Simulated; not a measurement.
# Cr4V2C4, HSE06: a self-consistent calculation at fixed positions

Program: an electronic-structure code (development build), plane waves with its own PAW datasets. The cell is strained, with displaced atoms. It was generated, and needn't be a real material.

## Input

Lengths are in Å, energies in eV and positions fractional. Keys for the starting density, mixing and convergence are left out.

```yaml
crystal:
  lattice:
    - [2.908783, 0.019621, 0.030468]
    - [1.422478, -4.731314, 0.135878]
    - [-0.074719, 0.181901, -7.128389]
  atoms:
    - { symbol: Cr, position: [0.131976, 0.72276, 0.913402] }
    - { symbol: Cr, position: [0.897544, 0.294558, 0.443948] }
    - { symbol: Cr, position: [0.848769, 0.288272, 0.063448] }
    - { symbol: Cr, position: [0.137784, 0.69515, 0.539201] }
    - { symbol: V, position: [0.367676, 0.210613, 0.776518] }
    - { symbol: V, position: [0.631013, 0.772216, 0.2384] }
    - { symbol: C, position: [0.759808, 0.487107, 0.752993] }
    - { symbol: C, position: [0.230896, 0.514996, 0.24403] }
    - { symbol: C, position: [0.491409, 0.97438, 0.011715] }
    - { symbol: C, position: [0.532243, 0.980691, 0.487997] }
kpoints:
  mp_grid: { grid: [4, 2, 2], shift: [0, 0, 0] }
magnetization:
  spin_polarized: false
scf:
  occupations: { method: cold, width: 0.1798 }
hamiltonian:
  pseudopotentials: { kind: paw }
  xc: hse06
basis:
  ecutwfc: 420
```

## Result

The hybrid ran on the mesh above. Its free energy and density were then corrected to a 6×4×3 mesh, by adding the change that a PBE run showed between the two meshes.

- Free energy: -20327.8769 eV per cell, -2032.7877 eV per atom (its zero depends on the PAW datasets)
- Valence electrons: 98
- k-points at the start of the run: 12
- Spin: not polarised

Electrons near each atom are the smooth valence density's integral over a sphere (radii in Å: Cr 1.40, V 1.40, C 1.06). The spheres may overlap, only waves up to 11 Å⁻¹ are summed, and the values aren't ionic charges.

| Atom | Electrons |
|---|---|
| Cr 1 | 14.16 |
| Cr 2 | 13.84 |
| Cr 3 | 13.97 |
| Cr 4 | 14.06 |
| V 5 | 13.02 |
| V 6 | 13.53 |
| C 7 | 3.94 |
| C 8 | 4.03 |
| C 9 | 4.14 |
| C 10 | 3.96 |

Long-wave Fourier components of the smooth valence density, as its integral over the cell times exp(-iG·r), in electrons:

| h k l | d, Å | Re | Im |
|---|---|---|---|
| 0 0 1 | 7.120 | 1.37 | -0.32 |
| 0 1 0 | 4.736 | -7.90 | 1.13 |
| 0 1 -1 | 4.040 | -1.25 | -2.26 |
| 0 1 1 | 3.854 | 6.60 | -0.69 |
| 0 0 2 | 3.560 | 11.0 | 5.23 |
| 0 1 -2 | 2.918 | -0.15 | -1.66 |
| 1 0 0 | 2.791 | 9.57 | -0.47 |
| 0 1 2 | 2.778 | -1.87 | -0.50 |
| 1 1 0 | 2.769 | 1.05 | -1.39 |
| 1 1 -1 | 2.612 | 15.4 | -0.77 |
| 1 0 -1 | 2.604 | -19.6 | 1.02 |
| 1 0 1 | 2.594 | 12.6 | 1.78 |
| 1 1 1 | 2.550 | -12.9 | 0.42 |
| 0 0 3 | 2.373 | -12.3 | -1.10 |

This state isn't known to be the ground state.
